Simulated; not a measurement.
# P2Sb2O8, r2SCAN: a self-consistent calculation at fixed positions

Program: an electronic-structure code (development build), plane waves with its own PAW datasets. The cell is a known structure type with other elements put in, at an estimated volume. It was generated, and needn't be a real material.

## Input

Lengths are in Å, energies in eV and positions fractional. Keys for the starting density, mixing and convergence are left out.

```yaml
crystal:
  lattice:
    - [4.67057, 0.0, 0.0]
    - [0.0, 6.746703, 0.0]
    - [-0.320149, 0.0, 5.160444]
  atoms:
    - { symbol: P, position: [0.7172, 0.25, 0.1101] }
    - { symbol: P, position: [0.2828, 0.75, 0.8899] }
    - { symbol: Sb, position: [0.2067, 0.25, 0.6782] }
    - { symbol: Sb, position: [0.7933, 0.75, 0.3218] }
    - { symbol: O, position: [0.8348, 0.25, 0.819] }
    - { symbol: O, position: [0.1652, 0.75, 0.181] }
    - { symbol: O, position: [0.3699, 0.25, 0.0375] }
    - { symbol: O, position: [0.6301, 0.75, 0.9625] }
    - { symbol: O, position: [0.8069, 0.0625, 0.2847] }
    - { symbol: O, position: [0.1931, 0.5625, 0.7153] }
    - { symbol: O, position: [0.1931, 0.9375, 0.7153] }
    - { symbol: O, position: [0.8069, 0.4375, 0.2847] }
kpoints:
  mp_grid: { grid: [4, 3, 4], shift: [0.0, 0.0, 0.0] }
magnetization:
  spin_polarized: false
scf:
  occupations: { method: fermi_dirac, width: 0.0177 }
  lower_state_search: "off"
hamiltonian:
  pseudopotentials: { kind: paw }
  xc: r2scan
basis:
  ecutwfc: 500
```

## Result

- Free energy: -19067.3560 eV per cell, -1588.9463 eV per atom (its zero depends on the PAW datasets)
- Energy extrapolated to zero smearing: -19067.3560 eV per cell
- Valence electrons: 88
- k-points at the start of the run: 20
- Spin: not polarised

Electrons near each atom are the smooth valence density's integral over a sphere (radii in Å: P 1.39, Sb 1.40, O 0.95). The spheres may overlap, only waves up to 11 Å⁻¹ are summed, and the values aren't ionic charges.

| Atom | Electrons |
|---|---|
| P 1 | 8.18 |
| P 2 | 8.18 |
| Sb 3 | 13.37 |
| Sb 4 | 13.37 |
| O 5 | 5.91 |
| O 6 | 5.91 |
| O 7 | 5.89 |
| O 8 | 5.89 |
| O 9 | 5.88 |
| O 10 | 5.88 |
| O 11 | 5.88 |
| O 12 | 5.88 |

Long-wave Fourier components of the smooth valence density, as its integral over the cell times exp(-iG·r), in electrons:

| h k l | d, Å | Re | Im |
|---|---|---|---|
| 0 0 1 | 5.160 | 4.84 | 0.00 |
| 1 0 0 | 4.662 | 10.5 | 0.00 |
| 0 1 1 | 4.099 | 15.1 | 0.00 |
| 0 1 -1 | 4.099 | -15.1 | 0.00 |
| 1 1 0 | 3.835 | -6.90 | 0.00 |
| 1 -1 0 | 3.835 | 6.90 | 0.00 |
| 1 0 -1 | 3.571 | -37.0 | 0.00 |
| 0 2 0 | 3.373 | -28.3 | 0.00 |
| 1 0 1 | 3.357 | 18.5 | 0.00 |
| 1 1 -1 | 3.156 | -2.41 | 0.00 |
| 1 -1 -1 | 3.156 | 2.41 | 0.00 |
| 1 1 1 | 3.006 | 12.9 | 0.00 |
| 1 -1 1 | 3.006 | -12.9 | 0.00 |
| 0 2 1 | 2.824 | -9.03 | 0.00 |

This state isn't known to be the ground state.
